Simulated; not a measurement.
# Pt2N4Rb2, PBE: a self-consistent calculation at fixed positions

Program: an electronic-structure code (development build), plane waves with its own PAW datasets. The cell is a known structure type with other elements put in, then strained and with its atoms displaced. It was generated, and needn't be a real material.

## Input

Lengths are in Å, energies in eV and positions fractional. Keys for the starting density, mixing and convergence are left out.

```yaml
crystal:
  lattice:
    - [4.936597, 0.02682, -0.01834]
    - [2.434577, -6.164478, -0.051387]
    - [0.020834, -0.038142, -5.622741]
  atoms:
    - { symbol: Pt, position: [0.992791, 0.99841, 0.750309] }
    - { symbol: Pt, position: [0.991966, 0.011024, 0.240945] }
    - { symbol: "N", position: [0.090726, 0.794484, 0.005679] }
    - { symbol: "N", position: [0.898624, 0.20351, 0.498232] }
    - { symbol: "N", position: [0.890484, 0.213175, 0.999842] }
    - { symbol: "N", position: [0.115541, 0.781936, 0.506937] }
    - { symbol: Rb, position: [0.31221, 0.391588, 0.734368] }
    - { symbol: Rb, position: [0.68526, 0.608565, 0.253439] }
kpoints:
  mp_grid: { grid: [4, 3, 3], shift: [0.5, 0.5, 0.0] }
magnetization:
  spin_polarized: false
scf:
  occupations: { method: fermi_dirac }
  lower_state_search: "off"
hamiltonian:
  pseudopotentials: { kind: paw }
  xc: pbe
basis:
  ecutwfc: 420
```

## Result

- Free energy: -33111.0122 eV per cell, -4138.8765 eV per atom (its zero depends on the PAW datasets)
- Energy extrapolated to zero smearing: -33110.9414 eV per cell
- Valence electrons: 74
- k-points at the start of the run: 18
- Spin: not polarised

Electrons near each atom are the smooth valence density's integral over a sphere (radii in Å: Pt 1.40, N 1.02, Rb 1.40). The spheres may overlap, only waves up to 11 Å⁻¹ are summed, and the values aren't ionic charges.

| Atom | Electrons |
|---|---|
| Pt 1 | 17.87 |
| Pt 2 | 17.91 |
| N 3 | 4.94 |
| N 4 | 4.97 |
| N 5 | 4.97 |
| N 6 | 4.81 |
| Rb 7 | 7.49 |
| Rb 8 | 7.49 |

Long-wave Fourier components of the smooth valence density, as its integral over the cell times exp(-iG·r), in electrons:

| h k l | d, Å | Re | Im |
|---|---|---|---|
| 0 1 0 | 6.177 | 24.7 | -0.84 |
| 0 0 1 | 5.622 | 0.05 | -0.01 |
| 1 0 0 | 4.601 | 37.0 | 1.40 |
| 1 1 0 | 4.567 | 38.2 | 0.75 |
| 0 1 1 | 4.186 | 7.60 | 0.14 |
| 0 1 -1 | 4.130 | -4.78 | 0.00 |
| 1 1 1 | 3.566 | -10.0 | -0.25 |
| 1 0 1 | 3.564 | 10.7 | 1.12 |
| 1 0 -1 | 3.558 | -8.25 | 0.94 |
| 1 1 -1 | 3.524 | 11.2 | -0.12 |
| 1 -1 0 | 3.179 | 24.4 | 1.88 |
| 1 2 0 | 3.145 | 23.5 | -0.37 |
| 0 2 0 | 3.089 | 11.5 | -1.61 |
| 0 0 2 | 2.811 | -14.9 | -2.12 |

This state isn't known to be the ground state.
